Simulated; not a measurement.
# HoSb6, PBEsol: a self-consistent calculation at fixed positions

Program: an electronic-structure code (development build), plane waves with its own PAW datasets. The cell is a crystal's, with a point defect. It was generated, and needn't be a real material.

## Input

Lengths are in Å, energies in eV and positions fractional. Keys for the starting density, mixing and convergence are left out.

```yaml
crystal:
  lattice:
    - [9.582439, -0.040574, -0.142026]
    - [-0.020287, 4.532175, 0.004706]
    - [-0.071013, 0.004706, 4.85792]
  atoms:
    - { symbol: Ho, position: [0.99769, 0.015082, 0.062169] }
    - { symbol: Sb, position: [0.995322, 0.505312, 0.437834] }
    - { symbol: Sb, position: [0.494036, 0.494635, 0.553179] }
    - { symbol: Sb, position: [0.241457, 0.947825, 0.488724] }
    - { symbol: Sb, position: [0.74907, 0.020865, 0.503608] }
    - { symbol: Sb, position: [0.267315, 0.498627, 0.977969] }
    - { symbol: Sb, position: [0.76415, 0.573103, 0.977691] }
kpoints:
  mp_grid: { grid: [2, 4, 4], shift: [0.5, 0.5, 0.5] }
magnetization:
  spin_polarized: false
scf:
  occupations: { method: cold, width: 0.046 }
  lower_state_search: "off"
hamiltonian:
  pseudopotentials: { kind: paw }
  xc: pbesol
basis:
  ecutwfc: 420
```

## Result

- Free energy: -49654.6378 eV per cell, -7093.5197 eV per atom (its zero depends on the PAW datasets)
- Energy extrapolated to zero smearing: -49654.6433 eV per cell
- Valence electrons: 111
- k-points at the start of the run: 16
- Spin: not polarised

Electrons near each atom are the smooth valence density's integral over a sphere (radii in Å: Ho 1.40, Sb 1.40). The spheres may overlap, only waves up to 11 Å⁻¹ are summed, and the values aren't ionic charges.

| Atom | Electrons |
|---|---|
| Ho 1 | 19.06 |
| Sb 2 | 13.13 |
| Sb 3 | 12.90 |
| Sb 4 | 13.00 |
| Sb 5 | 12.97 |
| Sb 6 | 12.96 |
| Sb 7 | 13.02 |

Long-wave Fourier components of the smooth valence density, as its integral over the cell times exp(-iG·r), in electrons:

| h k l | d, Å | Re | Im |
|---|---|---|---|
| 1 0 0 | 9.579 | 20.3 | 0.23 |
| 0 0 1 | 4.856 | -6.41 | -4.59 |
| 2 0 0 | 4.790 | -5.93 | 5.32 |
| 0 1 0 | 4.532 | -5.79 | 5.62 |
| 1 0 -1 | 4.384 | 15.5 | 14.8 |
| 1 0 1 | 4.281 | 13.9 | -14.0 |
| 1 -1 0 | 4.111 | 16.8 | 2.09 |
| 1 1 0 | 4.083 | 16.8 | 1.77 |
| 2 0 -1 | 3.461 | -3.74 | 12.7 |
| 2 0 1 | 3.361 | -4.56 | -4.26 |
| 0 1 1 | 3.316 | -5.96 | -6.93 |
| 0 1 -1 | 3.310 | -4.68 | 9.01 |
| 2 -1 0 | 3.306 | -4.95 | 1.77 |
| 2 1 0 | 3.278 | -5.76 | -12.6 |

This state isn't known to be the ground state.
